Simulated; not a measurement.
# Pd4Sb8, PBE: a self-consistent calculation at fixed positions

Program: an electronic-structure code (development build), plane waves with its own PAW datasets. The cell is a crystal's, with a point defect. It was generated, and needn't be a real material.

## Input

Lengths are in Å, energies in eV and positions fractional. Keys for the starting density, mixing and convergence are left out.

```yaml
crystal:
  lattice:
    - [6.384784, -0.006058, -0.067013]
    - [-0.006058, 6.422574, -0.102559]
    - [-0.067013, -0.102559, 6.506389]
  atoms:
    - { symbol: Pd, position: [0.006637, 0.982286, 7.2e-05] }
    - { symbol: Pd, position: [0.50887, 0.985028, 0.484853] }
    - { symbol: Pd, position: [0.54284, 0.515102, 0.978741] }
    - { symbol: Sb, position: [0.05555, 0.490052, 0.487811] }
    - { symbol: Sb, position: [0.360303, 0.408491, 0.396987] }
    - { symbol: Sb, position: [0.14557, 0.625118, 0.925641] }
    - { symbol: Sb, position: [0.873092, 0.081895, 0.566276] }
    - { symbol: Sb, position: [0.617154, 0.911563, 0.123912] }
    - { symbol: Pd, position: [0.62104, 0.627217, 0.60897] }
    - { symbol: Sb, position: [0.872279, 0.401387, 0.100048] }
    - { symbol: Sb, position: [0.091314, 0.882884, 0.383569] }
    - { symbol: Sb, position: [0.374252, 0.1057, 0.89451] }
kpoints:
  mp_grid: { grid: [3, 3, 3], shift: [0.0, 0.5, 0.0] }
magnetization:
  spin_polarized: false
scf:
  occupations: { method: fermi_dirac }
  lower_state_search: "off"
hamiltonian:
  pseudopotentials: { kind: paw }
  xc: pbe
basis:
  ecutwfc: 420
```

## Result

- Free energy: -79758.3695 eV per cell, -6646.5308 eV per atom (its zero depends on the PAW datasets)
- Energy extrapolated to zero smearing: -79758.2721 eV per cell
- Valence electrons: 192
- k-points at the start of the run: 14
- Spin: not polarised

Electrons near each atom are the smooth valence density's integral over a sphere (radii in Å: Pd 1.40, Sb 1.40). The spheres may overlap, only waves up to 11 Å⁻¹ are summed, and the values aren't ionic charges.

| Atom | Electrons |
|---|---|
| Pd 1 | 17.51 |
| Pd 2 | 17.52 |
| Pd 3 | 17.52 |
| Sb 4 | 13.79 |
| Sb 5 | 13.65 |
| Sb 6 | 13.31 |
| Sb 7 | 13.56 |
| Sb 8 | 13.33 |
| Pd 9 | 17.29 |
| Sb 10 | 13.39 |
| Sb 11 | 13.60 |
| Sb 12 | 13.24 |

Long-wave Fourier components of the smooth valence density, as its integral over the cell times exp(-iG·r), in electrons:

| h k l | d, Å | Re | Im |
|---|---|---|---|
| 0 0 1 | 6.503 | 0.32 | -4.33 |
| 0 1 0 | 6.420 | 3.37 | 11.4 |
| 1 0 0 | 6.384 | -5.34 | 2.06 |
| 0 1 -1 | 4.643 | -1.56 | 3.45 |
| 1 0 -1 | 4.604 | 4.97 | 7.71 |
| 1 -1 0 | 4.532 | 8.32 | 5.03 |
| 1 1 0 | 4.521 | 3.72 | 0.89 |
| 1 0 1 | 4.509 | 3.82 | -7.07 |
| 0 1 1 | 4.498 | -5.68 | -5.01 |
| 1 1 -1 | 3.779 | 9.03 | -9.43 |
| 1 -1 1 | 3.732 | 9.24 | -8.31 |
| 1 -1 -1 | 3.705 | 2.77 | -24.5 |
| 1 1 1 | 3.649 | 22.5 | -4.00 |
| 0 0 2 | 3.251 | 69.2 | 4.73 |

This state isn't known to be the ground state.
